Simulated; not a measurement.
# B2Na2P4K4Ag3Li6Pb3, a composed functional: a self-consistent calculation at fixed positions

Program: an electronic-structure code (development build), plane waves with its own PAW datasets. The cell is a stack of two films. It was generated, and needn't be a real material.

## Input

Lengths are in Å, energies in eV and positions fractional. Keys for the starting density, mixing and convergence are left out.

```yaml
crystal:
  lattice:
    - [4.830434, -0.060772, 0.05199]
    - [2.480019, -5.184469, 0.033376]
    - [0.238975, -0.03182, 22.600965]
  atoms:
    - { symbol: B, position: [0.957688, 0.127421, 0.417926] }
    - { symbol: Na, position: [0.230242, 0.587964, 0.34141] }
    - { symbol: Na, position: [0.702943, 0.651718, 0.494427] }
    - { symbol: P, position: [0.299141, 0.445934, 0.056493] }
    - { symbol: P, position: [0.104771, 0.810162, 0.200793] }
    - { symbol: K, position: [0.541884, 0.965681, 0.314047] }
    - { symbol: K, position: [0.376816, 0.267599, 0.521141] }
    - { symbol: B, position: [0.203685, 0.625328, 0.127332] }
    - { symbol: P, position: [0.077755, 0.880719, 0.470898] }
    - { symbol: P, position: [0.842695, 0.353379, 0.365198] }
    - { symbol: K, position: [0.573904, 0.89056, 0.076001] }
    - { symbol: K, position: [0.836522, 0.374948, 0.1844] }
    - { symbol: Ag, position: [0.590456, 0.46284, 0.679625] }
    - { symbol: Ag, position: [0.914698, 0.808174, 0.813925] }
    - { symbol: Ag, position: [0.243716, 0.122918, 0.943611] }
    - { symbol: Li, position: [0.909327, 0.813753, 0.612159] }
    - { symbol: Li, position: [0.25387, 0.133005, 0.746506] }
    - { symbol: Li, position: [0.594514, 0.459368, 0.879684] }
    - { symbol: Pb, position: [0.898505, 0.805367, 0.710825] }
    - { symbol: Pb, position: [0.253065, 0.122518, 0.846927] }
    - { symbol: Pb, position: [0.572007, 0.475506, 0.97828] }
    - { symbol: Li, position: [0.242417, 0.133377, 0.646558] }
    - { symbol: Li, position: [0.590622, 0.475633, 0.779691] }
    - { symbol: Li, position: [0.912486, 0.795958, 0.908524] }
kpoints:
  mp_grid: { grid: [4, 4, 1], shift: [0.0, 0.0, 0.5] }
magnetization:
  spin_polarized: false
scf:
  occupations: { method: gaussian, width: 0.1121 }
  lower_state_search: "off"
hamiltonian:
  pseudopotentials: { kind: paw }
  xc: { exchange: r2scan, correlation: pbe }
total_charge: 2
basis:
  ecutwfc: 500
```

## Result

- Free energy: -72305.3287 eV per cell, -3012.7220 eV per atom (its zero depends on the PAW datasets)
- Energy extrapolated to zero smearing: -72305.3115 eV per cell
- Valence electrons: 195
- k-points at the start of the run: 10
- Spin: not polarised

Electrons near each atom are the smooth valence density's integral over a sphere (radii in Å: B 1.15, Na 1.40, P 1.39, K 1.40, Ag 1.40, Li 1.40, Pb 1.40). The spheres may overlap, only waves up to 11 Å⁻¹ are summed, and the values aren't ionic charges.

| Atom | Electrons |
|---|---|
| B 1 | 3.22 |
| Na 2 | 8.24 |
| Na 3 | 8.27 |
| P 4 | 4.95 |
| P 5 | 4.46 |
| K 6 | 7.82 |
| K 7 | 7.83 |
| B 8 | 2.77 |
| P 9 | 4.76 |
| P 10 | 4.88 |
| K 11 | 7.88 |
| K 12 | 7.85 |
| Ag 13 | 17.95 |
| Ag 14 | 18.29 |
| Ag 15 | 18.34 |
| Li 16 | 2.79 |
| Li 17 | 2.86 |
| Li 18 | 2.93 |
| Pb 19 | 12.27 |
| Pb 20 | 12.42 |
| Pb 21 | 12.26 |
| Li 22 | 2.42 |
| Li 23 | 2.70 |
| Li 24 | 2.85 |

Long-wave Fourier components of the smooth valence density, as its integral over the cell times exp(-iG·r), in electrons:

| h k l | d, Å | Re | Im |
|---|---|---|---|
| 0 0 1 | 22.597 | 19.2 | 39.7 |
| 0 0 2 | 11.299 | -7.03 | 21.1 |
| 0 0 3 | 7.532 | 7.53 | -5.35 |
| 0 0 4 | 5.649 | 4.70 | 14.3 |
| 0 1 0 | 5.153 | -3.64 | 7.42 |
| 0 1 1 | 5.027 | 8.21 | -2.73 |
| 0 1 -1 | 5.021 | 16.3 | -15.7 |
| 0 1 2 | 4.693 | 2.28 | 2.72 |
| 0 1 -2 | 4.684 | -5.47 | -41.4 |
| 0 0 5 | 4.519 | -19.6 | 7.56 |
| 1 1 0 | 4.415 | -5.88 | -0.13 |
| 1 1 1 | 4.350 | -15.0 | -12.9 |
| 1 0 0 | 4.331 | -6.01 | 1.78 |
| 1 1 -1 | 4.317 | -0.54 | -10.4 |

This state isn't known to be the ground state.
